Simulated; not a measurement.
# B2CaSe2, r2SCAN with spin-orbit coupling: a self-consistent calculation at fixed positions

Program: an electronic-structure code (development build), plane waves with its own PAW datasets. The cell is a known structure type with other elements put in, at an estimated volume. It was generated, and needn't be a real material.

## Input

Lengths are in Å, energies in eV and positions fractional. Keys for the starting density, mixing and convergence are left out.

```yaml
crystal:
  lattice:
    - [0.0, 4.241364, 0.0]
    - [4.241364, 0.0, 0.0]
    - [2.120682, 2.120682, -5.460335]
  atoms:
    - { symbol: B, position: [0.38767, 0.38767, 0.22466] }
    - { symbol: B, position: [0.61233, 0.61233, 0.77534] }
    - { symbol: Ca, position: [0.0, 0.0, 0.0] }
    - { symbol: Se, position: [0.75, 0.25, 0.5] }
    - { symbol: Se, position: [0.25, 0.75, 0.5] }
kpoints:
  mp_grid: { grid: [5, 5, 4], shift: [0.5, 0.5, 0.0] }
magnetization:
  noncollinear: true
  spin_orbit: true
scf:
  occupations: { method: fermi_dirac }
hamiltonian:
  pseudopotentials: { kind: paw_fr }
  xc: r2scan
basis:
  ecutwfc: 500
```

## Result

- Free energy: -13079.1950 eV per cell, -2615.8390 eV per atom (its zero depends on the PAW datasets)
- Energy extrapolated to zero smearing: -13079.1559 eV per cell
- Valence electrons: 48
- k-points at the start of the run: 33
- Spin: spinor wavefunctions, with every site's spin moment under 0.01 μB

Electrons near each atom are the smooth valence density's integral over a sphere (radii in Å: B 1.15, Ca 1.40, Se 1.40). The spheres may overlap, only waves up to 11 Å⁻¹ are summed, and the values aren't ionic charges.

| Atom | Electrons |
|---|---|
| B 1 | 2.17 |
| B 2 | 2.17 |
| Ca 3 | 8.24 |
| Se 4 | 14.88 |
| Se 5 | 14.88 |

Long-wave Fourier components of the smooth valence density, as its integral over the cell times exp(-iG·r), in electrons:

| h k l | d, Å | Re | Im |
|---|---|---|---|
| 0 0 1 | 5.460 | -19.4 | 0.00 |
| 0 1 0 | 3.954 | 3.86 | 0.00 |
| 0 1 1 | 3.954 | 3.86 | 0.00 |
| 1 0 0 | 3.954 | 3.86 | 0.00 |
| 1 0 1 | 3.954 | 3.86 | 0.00 |
| 1 1 1 | 2.999 | -13.7 | 0.00 |
| 1 -1 0 | 2.999 | -13.7 | 0.00 |
| 0 1 2 | 2.762 | 6.22 | 0.00 |
| 0 1 -1 | 2.762 | 6.22 | 0.00 |
| 1 0 2 | 2.762 | 6.22 | 0.00 |
| 1 0 -1 | 2.762 | 6.22 | 0.00 |
| 0 0 2 | 2.730 | 23.5 | 0.00 |
| 1 1 0 | 2.629 | 25.1 | 0.00 |
| 1 1 2 | 2.629 | 25.1 | 0.00 |

This state isn't known to be the ground state.
